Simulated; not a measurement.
# O6V2B2, a composed functional: a self-consistent calculation at fixed positions

Program: an electronic-structure code (development build), plane waves with its own PAW datasets. The cell is strained, with displaced atoms. It was generated, and needn't be a real material.

## Input

Lengths are in Å, energies in eV and positions fractional. Keys for the starting density, mixing and convergence are left out.

```yaml
crystal:
  lattice:
    - [2.302219, 3.977385, 0.00976]
    - [-2.278007, 3.963406, -0.009071]
    - [-2.266367, 1.316889, 4.810631]
  atoms:
    - { symbol: O, position: [0.94469, 0.505619, 0.740744] }
    - { symbol: O, position: [0.548481, 0.206479, 0.759189] }
    - { symbol: O, position: [0.251132, 0.80592, 0.749367] }
    - { symbol: O, position: [0.040849, 0.518569, 0.238108] }
    - { symbol: O, position: [0.43253, 0.81339, 0.252883] }
    - { symbol: O, position: [0.740763, 0.188421, 0.233424] }
    - { symbol: V, position: [0.002496, 0.991334, 0.993684] }
    - { symbol: V, position: [0.480538, 0.007698, 0.489273] }
    - { symbol: B, position: [0.22921, 0.510299, 0.73588] }
    - { symbol: B, position: [0.758412, 0.507294, 0.243263] }
kpoints:
  mp_grid: { grid: [5, 5, 4], shift: [0.0, 0.0, 0.0] }
magnetization:
  spin_polarized: false
scf:
  occupations: { method: gaussian, width: 0.0882 }
  lower_state_search: "off"
hamiltonian:
  pseudopotentials: { kind: paw }
  xc: { exchange: b88, correlation: none }
basis:
  ecutwfc: 420
```

## Result

- Free energy: -9456.9735 eV per cell, -945.6973 eV per atom (its zero depends on the PAW datasets)
- Energy extrapolated to zero smearing: -9456.9482 eV per cell
- Valence electrons: 68
- k-points at the start of the run: 51
- Spin: not polarised

Electrons near each atom are the smooth valence density's integral over a sphere (radii in Å: O 0.95, V 1.40, B 1.15). The spheres may overlap, only waves up to 11 Å⁻¹ are summed, and the values aren't ionic charges.

| Atom | Electrons |
|---|---|
| O 1 | 5.98 |
| O 2 | 5.92 |
| O 3 | 5.92 |
| O 4 | 6.00 |
| O 5 | 5.88 |
| O 6 | 5.83 |
| V 7 | 13.00 |
| V 8 | 12.79 |
| B 9 | 5.33 |
| B 10 | 4.68 |

Long-wave Fourier components of the smooth valence density, as the integral over the cell of the density times exp(-iG·r), in electrons:

| h k l | d, Å | Re | Im |
|---|---|---|---|
| 0 0 1 | 4.820 | 0.77 | -0.22 |
| 1 0 0 | 3.842 | 0.22 | -1.44 |
| 1 1 0 | 3.829 | -0.19 | 0.40 |
| 0 1 1 | 3.810 | 0.68 | -0.97 |
| 0 1 0 | 3.481 | 12.3 | 0.79 |
| 1 1 1 | 3.480 | 12.9 | 2.77 |
| 1 0 -1 | 3.475 | 11.8 | 0.61 |
| 1 0 1 | 2.685 | 19.7 | 2.12 |
| 1 1 -1 | 2.673 | 19.7 | 0.51 |
| 0 1 2 | 2.660 | 19.1 | 2.15 |
| 0 0 2 | 2.410 | -10.4 | 0.04 |
| 0 1 -1 | 2.343 | -0.22 | 0.85 |
| 1 1 2 | 2.338 | 0.38 | -0.84 |
| 1 0 -2 | 2.331 | -0.71 | 1.09 |

This state isn't known to be the ground state.
